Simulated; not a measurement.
# Sb2Ti2Cu, r2SCAN: a self-consistent calculation at fixed positions

Program: an electronic-structure code (development build), plane waves with its own PAW datasets. The cell is a crystal's, with a point defect. It was generated, and needn't be a real material.

## Input

Lengths are in Å, energies in eV and positions fractional. Keys for the starting density, mixing and convergence are left out.

```yaml
crystal:
  lattice:
    - [3.981919, -0.17736, 0.077254]
    - [-0.17736, 3.943018, 0.027731]
    - [0.170197, 0.061093, 9.031087]
  atoms:
    - { symbol: Sb, position: [0.47126, 0.961498, 0.601337] }
    - { symbol: Ti, position: [0.027226, 0.491202, 0.734481] }
    - { symbol: Ti, position: [0.505895, 0.908118, 0.281525] }
    - { symbol: Sb, position: [0.529811, 0.573034, 0.001394] }
    - { symbol: Cu, position: [0.053116, 0.974061, 0.013978] }
kpoints:
  mp_grid: { grid: [5, 5, 2], shift: [0.0, 0.0, 0.5] }
magnetization:
  spin_polarized: false
scf:
  occupations: { method: fermi_dirac, width: 0.032 }
  lower_state_search: "off"
hamiltonian:
  pseudopotentials: { kind: paw }
  xc: r2scan
basis:
  ecutwfc: 500
```

## Result

- Free energy: -24635.7442 eV per cell, -4927.1488 eV per atom (its zero depends on the PAW datasets)
- Energy extrapolated to zero smearing: -24635.7326 eV per cell
- Valence electrons: 73
- k-points at the start of the run: 25
- Spin: not polarised

Electrons near each atom are the smooth valence density's integral over a sphere (radii in Å: Sb 1.40, Ti 1.40, Cu 1.40). The spheres may overlap, only waves up to 11 Å⁻¹ are summed, and the values aren't ionic charges.

| Atom | Electrons |
|---|---|
| Sb 1 | 13.15 |
| Ti 2 | 10.47 |
| Ti 3 | 10.37 |
| Sb 4 | 13.15 |
| Cu 5 | 18.41 |

Long-wave Fourier components of the smooth valence density, as its integral over the cell times exp(-iG·r), in electrons:

| h k l | d, Å | Re | Im |
|---|---|---|---|
| 0 0 1 | 9.025 | 17.8 | 6.77 |
| 0 0 2 | 4.513 | 13.8 | -12.5 |
| 1 0 0 | 3.968 | -6.09 | -6.44 |
| 0 1 0 | 3.931 | 15.4 | 14.3 |
| 1 0 1 | 3.686 | 16.2 | 7.26 |
| 0 1 1 | 3.626 | 1.32 | -5.94 |
| 0 1 -1 | 3.582 | -5.83 | 14.5 |
| 1 0 -1 | 3.581 | 11.3 | -10.4 |
| 1 0 2 | 3.039 | -0.89 | -0.48 |
| 0 0 3 | 3.008 | 31.7 | 3.40 |
| 0 1 2 | 2.988 | 11.2 | -3.26 |
| 0 1 -2 | 2.940 | 9.15 | 10.4 |
| 1 -1 0 | 2.927 | -0.28 | 1.62 |
| 1 0 -2 | 2.923 | 4.69 | -4.45 |

This state isn't known to be the ground state.
